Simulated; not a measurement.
# BiTlF6, a composed functional: a self-consistent calculation at fixed positions

Program: an electronic-structure code (development build), plane waves with its own PAW datasets. The cell is a known structure type with other elements put in, then strained and with its atoms displaced. It was generated, and needn't be a real material.

## Input

Lengths are in Å, energies in eV and positions fractional. Keys for the starting density, mixing and convergence are left out.

```yaml
crystal:
  lattice:
    - [3.731986, 2.112124, 2.534183]
    - [-3.736759, 2.095026, 2.555656]
    - [-0.017194, -4.256032, 2.586295]
  atoms:
    - { symbol: Bi, position: [0.975623, 0.002255, 0.989093] }
    - { symbol: Tl, position: [0.524088, 0.501901, 0.519471] }
    - { symbol: F, position: [0.698558, 0.771385, 0.113194] }
    - { symbol: F, position: [0.104629, 0.718141, 0.781148] }
    - { symbol: F, position: [0.779365, 0.088343, 0.721023] }
    - { symbol: F, position: [0.275394, 0.190118, 0.89455] }
    - { symbol: F, position: [0.896055, 0.28499, 0.208272] }
    - { symbol: F, position: [0.244761, 0.896788, 0.261877] }
kpoints:
  mp_grid: { grid: [2, 2, 2], shift: [0, 0, 0] }
magnetization:
  spin_polarized: false
scf:
  occupations: { method: gaussian, width: 0.0186 }
hamiltonian:
  pseudopotentials: { kind: paw }
  xc:
    exchange: pbe
    correlation: pbe
    exx: { coeff: 0.448, omega: 0.311 }
basis:
  ecutwfc: 420
```

## Result

The hybrid ran on the mesh above. Its free energy and density were then corrected to a 4×4×4 mesh, by adding the change that a PBE run showed between the two meshes.

- Free energy: -28696.4432 eV per cell, -3587.0554 eV per atom (its zero depends on the PAW datasets)
- Valence electrons: 70
- k-points at the start of the run: 8
- Spin: not polarised

Electrons near each atom are the smooth valence density's integral over a sphere (radii in Å: Bi 1.40, Tl 1.40, F 0.96). The spheres may overlap, only waves up to 11 Å⁻¹ are summed, and the values aren't ionic charges.

| Atom | Electrons |
|---|---|
| Bi 1 | 15.09 |
| Tl 2 | 11.10 |
| F 3 | 6.85 |
| F 4 | 6.85 |
| F 5 | 7.02 |
| F 6 | 6.93 |
| F 7 | 6.90 |
| F 8 | 6.81 |

Long-wave Fourier components of the smooth valence density, as its integral over the cell times exp(-iG·r), in electrons:

| h k l | d, Å | Re | Im |
|---|---|---|---|
| 0 0 1 | 4.928 | 12.5 | 1.68 |
| 0 1 0 | 4.924 | 12.3 | 0.97 |
| 1 0 0 | 4.912 | 9.69 | 2.65 |
| 1 -1 0 | 3.734 | 13.2 | 0.48 |
| 1 0 -1 | 3.694 | 14.5 | -1.83 |
| 0 1 -1 | 3.680 | 15.3 | -0.91 |
| 0 1 1 | 3.315 | 19.0 | 0.54 |
| 1 0 1 | 3.297 | 17.9 | 0.59 |
| 1 1 0 | 3.267 | 16.9 | -2.68 |
| 1 -1 -1 | 2.987 | 6.16 | -0.77 |
| 1 -1 1 | 2.966 | 7.67 | 3.77 |
| 1 1 -1 | 2.924 | 10.3 | -2.17 |
| 1 1 1 | 2.558 | -22.9 | 1.25 |
| 0 0 2 | 2.464 | -4.65 | -2.19 |

This state isn't known to be the ground state.
